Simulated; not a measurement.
# SeBiCa3, r2SCAN: a self-consistent calculation at fixed positions

Program: an electronic-structure code (development build), plane waves with its own PAW datasets. The cell is a known structure type with other elements put in, at an estimated volume. It was generated, and needn't be a real material.

## Input

Lengths are in Å, energies in eV and positions fractional. Keys for the starting density, mixing and convergence are left out.

```yaml
crystal:
  lattice:
    - [5.184308, 0.0, 0.0]
    - [0.0, 5.184308, 0.0]
    - [0.0, 0.0, 5.184308]
  atoms:
    - { symbol: Se, position: [0.5, 0.5, 0.5] }
    - { symbol: Bi, position: [0.0, 0.0, 0.0] }
    - { symbol: Ca, position: [0.0, 0.5, 0.5] }
    - { symbol: Ca, position: [0.5, 0.0, 0.5] }
    - { symbol: Ca, position: [0.5, 0.5, 0.0] }
kpoints:
  mp_grid: { grid: [4, 4, 4], shift: [0.0, 0.0, 0.0] }
magnetization:
  spin_polarized: false
scf:
  occupations: { method: methfessel_paxton, width: 0.0777 }
  lower_state_search: "off"
hamiltonian:
  pseudopotentials: { kind: paw }
  xc: r2scan
basis:
  ecutwfc: 500
```

## Result

- Free energy: -23359.2914 eV per cell, -4671.8583 eV per atom (its zero depends on the PAW datasets)
- Energy extrapolated to zero smearing: -23359.2905 eV per cell
- Valence electrons: 61
- k-points at the start of the run: 10
- Spin: not polarised

Electrons near each atom are the smooth valence density's integral over a sphere (radii in Å: Se 1.40, Bi 1.40, Ca 1.40). The spheres may overlap, only waves up to 11 Å⁻¹ are summed, and the values aren't ionic charges.

| Atom | Electrons |
|---|---|
| Se 1 | 15.55 |
| Bi 2 | 12.89 |
| Ca 3 | 8.61 |
| Ca 4 | 8.61 |
| Ca 5 | 8.61 |

Long-wave Fourier components of the smooth valence density, as its integral over the cell times exp(-iG·r), in electrons:

| h k l | d, Å | Re | Im |
|---|---|---|---|
| 0 0 1 | 5.184 | -9.81 | 0.00 |
| 0 1 0 | 5.184 | -9.81 | 0.00 |
| 1 0 0 | 5.184 | -9.81 | 0.00 |
| 0 1 1 | 3.666 | 15.5 | 0.00 |
| 0 1 -1 | 3.666 | 15.5 | 0.00 |
| 1 0 1 | 3.666 | 15.5 | 0.00 |
| 1 0 -1 | 3.666 | 15.5 | 0.00 |
| 1 1 0 | 3.666 | 15.5 | 0.00 |
| 1 -1 0 | 3.666 | 15.5 | 0.00 |
| 1 1 1 | 2.993 | 13.6 | 0.00 |
| 1 1 -1 | 2.993 | 13.6 | 0.00 |
| 1 -1 1 | 2.993 | 13.6 | 0.00 |
| 1 -1 -1 | 2.993 | 13.6 | 0.00 |
| 0 0 2 | 2.592 | 31.2 | 0.00 |

This state isn't known to be the ground state.
